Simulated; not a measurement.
# ONCH4, HSE06: a self-consistent calculation at fixed positions

Program: an electronic-structure code (development build), plane waves with its own PAW datasets. The system is an isolated atom, molecule or cluster in a periodic box.

## Input

Lengths are in Å, energies in eV and positions fractional. Keys for the starting density, mixing and convergence are left out.

```yaml
crystal:
  lattice:
    - [10.929058, 0.0, 0.0]
    - [0.0, 12.003682, 0.0]
    - [0.0, 0.0, 11.965485]
  atoms:
    - { symbol: O, position: [0.580532834, 0.443668756, 0.570122403], spin: 0.0 }
    - { symbol: "N", position: [0.469694601, 0.480050436, 0.531916185], spin: 0.0 }
    - { symbol: C, position: [0.496280357, 0.536864237, 0.422220599], spin: 1.0 }
    - { symbol: H, position: [0.561110637, 0.393999725, 0.632160303], spin: 0.0 }
    - { symbol: H, position: [0.419467166, 0.410628364, 0.508962859], spin: 0.0 }
    - { symbol: H, position: [0.5537097, 0.606000275, 0.437397461], spin: 0.0 }
    - { symbol: H, position: [0.543134026, 0.479336574, 0.367839697], spin: 0.0 }
kpoints:
  mp_grid: { grid: [1, 1, 1], shift: [0, 0, 0] }
magnetization:
  spin_polarized: true
scf:
  occupations: { method: gaussian, width: 0.0709 }
hamiltonian:
  pseudopotentials: { kind: paw }
  xc: hse06
basis:
  ecutwfc: 420
```

## Result

- Free energy: -1261.4896 eV per cell, -180.2128 eV per atom (its zero depends on the PAW datasets)
- Valence electrons: 19
- k-points at the start of the run: 1
- Spin: collinear
- Total spin moment of the cell: about 1.0 μB

Electrons near each atom are the smooth valence density's integral over a sphere (radii in Å: O 0.95, N 1.02, C 1.06, H 0.66). The spheres may overlap, only waves up to 11 Å⁻¹ are summed, and the values aren't ionic charges. The spin moments are the program's own, from other spheres that don't overlap.

| Atom | Electrons | Spin moment, μB |
|---|---|---|
| O 1 | 6.02 | 0.02 |
| N 2 | 5.55 | 0.00 |
| C 3 | 4.27 | 0.17 |
| H 4 | 1.04 | 0.00 |
| H 5 | 0.96 | 0.00 |
| H 6 | 0.92 | 0.00 |
| H 7 | 0.89 | 0.01 |

Long-wave Fourier components of the smooth valence density, as its integral over the cell times exp(-iG·r), in electrons:

| h k l | d, Å | Re | Im |
|---|---|---|---|
| 0 1 0 | 12.004 | -17.5 | -2.24 |
| 0 0 1 | 11.966 | -16.7 | 1.37 |
| 1 0 0 | 10.929 | -17.2 | 2.31 |
| 0 1 1 | 8.474 | 17.2 | 0.77 |
| 0 1 -1 | 8.474 | 13.5 | 3.20 |
| 1 1 0 | 8.081 | 16.6 | -0.17 |
| 1 -1 0 | 8.081 | 15.1 | -3.89 |
| 1 0 1 | 8.070 | 14.2 | -2.86 |
| 1 0 -1 | 8.070 | 16.1 | -0.86 |
| 1 1 1 | 6.697 | -15.4 | 1.39 |
| 1 1 -1 | 6.697 | -13.8 | -1.43 |
| 1 -1 1 | 6.697 | -10.8 | 3.62 |
| 1 -1 -1 | 6.697 | -15.8 | 2.93 |
| 0 2 0 | 6.002 | 13.5 | 3.95 |

This state isn't known to be the ground state.
